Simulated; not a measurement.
# Rh3LuB, PBE with spin-orbit coupling: a self-consistent calculation at fixed positions

Program: an electronic-structure code (development build), plane waves with its own PAW datasets. The cell is strained, with displaced atoms. It was generated, and needn't be a real material.

## Input

Lengths are in Å, energies in eV and positions fractional. Keys for the starting density, mixing and convergence are left out.

```yaml
crystal:
  lattice:
    - [4.111682, 0.006317, -0.006968]
    - [0.006317, 4.100974, 0.006726]
    - [-0.006968, 0.006726, 4.1063]
  atoms:
    - { symbol: Rh, position: [0.009733, 0.471972, 0.517899], spin: 1, spin_axis: [-0.0017, 0.00164, 1.0] }
    - { symbol: Rh, position: [0.511692, 0.026115, 0.484799], spin: 1, spin_axis: [-0.0017, 0.00164, 1.0] }
    - { symbol: Rh, position: [0.493468, 0.465156, 0.003513], spin: 1, spin_axis: [-0.0017, 0.00164, 1.0] }
    - { symbol: Lu, position: [0.007304, 0.042796, 0.009591] }
    - { symbol: B, position: [0.463057, 0.466481, 0.477532] }
kpoints:
  mp_grid: { grid: [5, 5, 5], shift: [0.0, 0.0, 0.0] }
magnetization:
  noncollinear: true
  spin_orbit: true
scf:
  occupations: { method: fermi_dirac }
hamiltonian:
  pseudopotentials: { kind: paw_fr }
  xc: pbe
basis:
  ecutwfc: 420
```

## Result

- Free energy: -34122.1038 eV per cell, -6824.4208 eV per atom (its zero depends on the PAW datasets)
- Energy extrapolated to zero smearing: -34122.0518 eV per cell
- Valence electrons: 79
- k-points at the start of the run: 125
- Spin: spinor wavefunctions, with every site's spin moment under 0.01 μB

Electrons near each atom are the smooth valence density's integral over a sphere (radii in Å: Rh 1.40, Lu 1.40, B 1.15). The spheres may overlap, only waves up to 11 Å⁻¹ are summed, and the values aren't ionic charges.

| Atom | Electrons |
|---|---|
| Rh 1 | 16.70 |
| Rh 2 | 16.73 |
| Rh 3 | 16.68 |
| Lu 4 | 23.17 |
| B 5 | 4.04 |

Long-wave Fourier components of the smooth valence density, as its integral over the cell times exp(-iG·r), in electrons:

| h k l | d, Å | Re | Im |
|---|---|---|---|
| 1 0 0 | 4.112 | 4.97 | -1.78 |
| 0 0 1 | 4.106 | 5.04 | -1.57 |
| 0 1 0 | 4.101 | 4.58 | -13.1 |
| 1 0 -1 | 2.910 | 7.62 | -2.57 |
| 1 1 0 | 2.908 | 6.78 | -0.66 |
| 0 1 1 | 2.906 | 6.96 | -5.63 |
| 1 0 1 | 2.901 | 7.69 | 0.59 |
| 1 -1 0 | 2.899 | 7.50 | 3.44 |
| 0 1 -1 | 2.897 | 7.59 | -0.24 |
| 1 -1 -1 | 2.374 | 38.3 | 1.82 |
| 1 1 -1 | 2.373 | 37.5 | -2.52 |
| 1 1 1 | 2.373 | 37.8 | -5.13 |
| 1 -1 1 | 2.363 | 37.8 | -0.78 |
| 2 0 0 | 2.056 | 34.0 | -2.20 |

This state isn't known to be the ground state.
